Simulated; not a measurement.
# Co3I6KMoS2, PBE: a self-consistent calculation at fixed positions

Program: an electronic-structure code (development build), plane waves with its own PAW datasets. The cell is a stack of two films. It was generated, and needn't be a real material.

## Input

Lengths are in Å, energies in eV and positions fractional. Keys for the starting density, mixing and convergence are left out.

```yaml
crystal:
  lattice:
    - [7.101947, -0.048408, 0.022362]
    - [-0.027195, 4.087364, 0.029046]
    - [0.043911, 0.10153, 13.93916]
  atoms:
    - { symbol: Co, position: [0.700878, 0.313389, 0.044368] }
    - { symbol: Co, position: [0.698812, 0.846728, 0.276029] }
    - { symbol: Co, position: [0.711871, 0.322076, 0.524674] }
    - { symbol: I, position: [0.455746, 0.845334, 0.121068] }
    - { symbol: I, position: [0.449253, 0.339198, 0.357498] }
    - { symbol: I, position: [0.465339, 0.842121, 0.601092] }
    - { symbol: I, position: [0.959169, 0.334308, 0.20403] }
    - { symbol: I, position: [0.971551, 0.838085, 0.438312] }
    - { symbol: I, position: [0.953966, 0.358551, 0.68347] }
    - { symbol: K, position: [0.481538, 0.838005, 0.92744] }
    - { symbol: Mo, position: [0.004471, 0.315711, 0.921223] }
    - { symbol: S, position: [0.143875, 0.847301, 0.800576] }
    - { symbol: S, position: [0.673297, 0.357301, 0.798413] }
kpoints:
  mp_grid: { grid: [3, 5, 2], shift: [0.5, 0.0, 0.5] }
magnetization:
  spin_polarized: false
scf:
  occupations: { method: fermi_dirac }
  lower_state_search: "off"
hamiltonian:
  pseudopotentials: { kind: paw }
  xc: pbe
basis:
  ecutwfc: 420
```

## Result

- Free energy: -68745.1084 eV per cell, -5288.0853 eV per atom (its zero depends on the PAW datasets)
- Energy extrapolated to zero smearing: -68744.6993 eV per cell
- Valence electrons: 188
- k-points at the start of the run: 15
- Spin: not polarised

Electrons near each atom are the smooth valence density's integral over a sphere (radii in Å: Co 1.39, I 1.40, K 1.40, Mo 1.40, S 1.32). The spheres may overlap, only waves up to 11 Å⁻¹ are summed, and the values aren't ionic charges.

| Atom | Electrons |
|---|---|
| Co 1 | 16.11 |
| Co 2 | 16.01 |
| Co 3 | 15.99 |
| I 4 | 15.11 |
| I 5 | 14.99 |
| I 6 | 14.99 |
| I 7 | 14.97 |
| I 8 | 14.98 |
| I 9 | 14.95 |
| K 10 | 8.01 |
| Mo 11 | 12.06 |
| S 12 | 5.09 |
| S 13 | 5.07 |

Long-wave Fourier components of the smooth valence density, as its integral over the cell times exp(-iG·r), in electrons:

| h k l | d, Å | Re | Im |
|---|---|---|---|
| 0 0 1 | 13.938 | -8.93 | -18.7 |
| 1 0 0 | 7.101 | -8.12 | 43.8 |
| 0 0 2 | 6.969 | 6.58 | -9.45 |
| 1 0 1 | 6.344 | 11.6 | 10.1 |
| 1 0 -1 | 6.311 | -13.8 | -19.0 |
| 1 0 2 | 4.990 | -4.71 | 19.5 |
| 1 0 -2 | 4.958 | -22.3 | -4.24 |
| 0 0 3 | 4.646 | 3.76 | 9.56 |
| 0 1 0 | 4.087 | -4.54 | -17.0 |
| 0 1 1 | 3.937 | 4.69 | -15.1 |
| 0 1 -1 | 3.906 | -8.42 | -0.96 |
| 1 0 3 | 3.899 | -19.7 | -2.39 |
| 1 0 -3 | 3.876 | -4.98 | 4.04 |
| 1 -1 0 | 3.563 | -40.0 | 14.1 |

This state isn't known to be the ground state.
